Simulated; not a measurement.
# GaHGeCa, PBE: a self-consistent calculation at fixed positions

Program: an electronic-structure code (development build), plane waves with its own PAW datasets. The cell is disordered. It was generated, and needn't be a real material.

## Input

Lengths are in Å, energies in eV and positions fractional. Keys for the starting density, mixing and convergence are left out.

```yaml
crystal:
  lattice:
    - [4.863086, 0.400221, -0.198623]
    - [0.169644, 4.307185, -0.082008]
    - [0.073226, 0.584486, 3.825459]
  atoms:
    - { symbol: Ga, position: [0.666872, 0.790693, 0.211382] }
    - { symbol: H, position: [0.744228, 0.303849, 0.369957] }
    - { symbol: Ge, position: [0.369995, 0.349778, 0.103128] }
    - { symbol: Ca, position: [0.119048, 0.933932, 0.664975] }
kpoints:
  mp_grid: { grid: [4, 4, 5], shift: [0.5, 0.5, 0.0] }
magnetization:
  spin_polarized: false
scf:
  occupations: { method: fermi_dirac }
  lower_state_search: "off"
hamiltonian:
  pseudopotentials: { kind: paw }
  xc: pbe
basis:
  ecutwfc: 420
```

## Result

- Free energy: -9910.2882 eV per cell, -2477.5720 eV per atom (its zero depends on the PAW datasets)
- Energy extrapolated to zero smearing: -9910.2566 eV per cell
- Valence electrons: 38
- k-points at the start of the run: 40
- Spin: not polarised

Electrons near each atom are the smooth valence density's integral over a sphere (radii in Å: Ga 1.40, H 0.66, Ge 1.40, Ca 1.40). The spheres may overlap, only waves up to 11 Å⁻¹ are summed, and the values aren't ionic charges.

| Atom | Electrons |
|---|---|
| Ga 1 | 11.94 |
| H 2 | 0.57 |
| Ge 3 | 12.83 |
| Ca 4 | 8.49 |

Long-wave Fourier components of the smooth valence density, as its integral over the cell times exp(-iG·r), in electrons:

| h k l | d, Å | Re | Im |
|---|---|---|---|
| 1 0 0 | 4.846 | -8.10 | -3.39 |
| 0 1 0 | 4.240 | 2.22 | 3.17 |
| 0 0 1 | 3.835 | 7.20 | -11.3 |
| 1 1 0 | 3.407 | -4.81 | 5.39 |
| 0 1 1 | 3.057 | -5.08 | 0.97 |
| 1 0 -1 | 3.045 | -15.7 | -14.2 |
| 1 -1 0 | 3.011 | 17.7 | -0.31 |
| 1 0 1 | 2.970 | -1.30 | 9.48 |
| 0 1 -1 | 2.671 | -7.29 | -9.55 |
| 1 1 1 | 2.670 | -1.67 | 20.1 |
| 1 -1 -1 | 2.508 | -0.90 | 11.7 |
| 1 1 -1 | 2.440 | -9.82 | -4.92 |
| 2 0 0 | 2.423 | -4.78 | -2.99 |
| 1 -1 1 | 2.249 | 14.8 | -5.57 |

This state isn't known to be the ground state.
